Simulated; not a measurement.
# Gd2As4Fe2, r2SCAN +U: a self-consistent calculation at fixed positions

Program: an electronic-structure code (development build), plane waves with its own PAW datasets. The cell is a known structure type with other elements put in, at an estimated volume. It was generated, and needn't be a real material.

## Input

Lengths are in Å, energies in eV and positions fractional. Keys for the starting density, mixing and convergence are left out.

```yaml
crystal:
  lattice:
    - [3.86697677, 0.0, 0.0]
    - [0.0, 3.86697677, 0.0]
    - [0.0, 0.0, 9.80384058]
  atoms:
    - { symbol: Gd, position: [0.25, 0.25, 0.23753] }
    - { symbol: Gd, position: [0.75, 0.75, 0.76247] }
    - { symbol: As, position: [0.75, 0.25, 0.0] }
    - { symbol: As, position: [0.25, 0.75, 0.0] }
    - { symbol: As, position: [0.75, 0.75, 0.33898] }
    - { symbol: As, position: [0.25, 0.25, 0.66102] }
    - { symbol: Fe, position: [0.75, 0.25, 0.5] }
    - { symbol: Fe, position: [0.25, 0.75, 0.5] }
kpoints:
  mp_grid: { grid: [5, 5, 2], shift: [0.0, 0.0, 0.5] }
magnetization:
  spin_polarized: false
scf:
  occupations: { method: fermi_dirac }
hamiltonian:
  pseudopotentials: { kind: paw }
  xc: r2scan
  hubbard:
    projectors: all-electron-ortho-atomic
    sites:
      - { species: Fe, l: d, u_eff: 5.64 }
      - { species: Gd, l: f, u_eff: 6.26 }
basis:
  ecutwfc: 500
```

## Result

- Free energy: -47100.0317 eV per cell, -5887.5040 eV per atom (its zero depends on the PAW datasets)
- Energy extrapolated to zero smearing: -47099.9815 eV per cell
- Valence electrons: 128
- k-points at the start of the run: 25 (the crystal's symmetry wasn't imposed)
- Spin: not polarised

Electrons near each atom are the smooth valence density's integral over a sphere (radii in Å: Gd 1.40, As 1.40, Fe 1.40). The spheres may overlap, only waves up to 11 Å⁻¹ are summed, and the values aren't ionic charges.

| Atom | Electrons |
|---|---|
| Gd 1 | 16.06 |
| Gd 2 | 16.06 |
| As 3 | 14.10 |
| As 4 | 14.10 |
| As 5 | 14.49 |
| As 6 | 14.49 |
| Fe 7 | 15.68 |
| Fe 8 | 15.68 |

Eigenvalues of the Hubbard occupation matrices (for one spin):

- Gd 1 4f: 0.00 0.00 0.00 0.96 0.97 0.98 0.98
- Gd 2 4f: 0.00 0.00 0.00 0.96 0.96 0.98 0.98
- Fe 7 3d: 0.16 0.30 0.96 0.96 0.96
- Fe 8 3d: 0.16 0.31 0.95 0.96 0.97

Long-wave Fourier components of the smooth valence density, as its integral over the cell times exp(-iG·r), in electrons:

| h k l | d, Å | Re | Im |
|---|---|---|---|
| 0 0 1 | 9.804 | -14.7 | 0.00 |
| 0 0 2 | 4.902 | 13.6 | 0.00 |
| 0 1 0 | 3.867 | 0.00 | 0.04 |
| 1 0 0 | 3.867 | -0.02 | 0.01 |
| 0 1 1 | 3.597 | -5.15 | -0.03 |
| 0 1 -1 | 3.597 | 5.15 | -0.03 |
| 1 0 1 | 3.597 | -5.17 | 0.04 |
| 1 0 -1 | 3.597 | 5.19 | -0.05 |
| 0 0 3 | 3.268 | 13.0 | 0.00 |
| 0 1 2 | 3.036 | -21.7 | 0.01 |
| 0 1 -2 | 3.036 | 21.7 | 0.01 |
| 1 0 2 | 3.036 | -21.7 | -0.05 |
| 1 0 -2 | 3.036 | 21.7 | 0.06 |
| 1 1 0 | 2.734 | 2.03 | 0.12 |

This state isn't known to be the ground state.
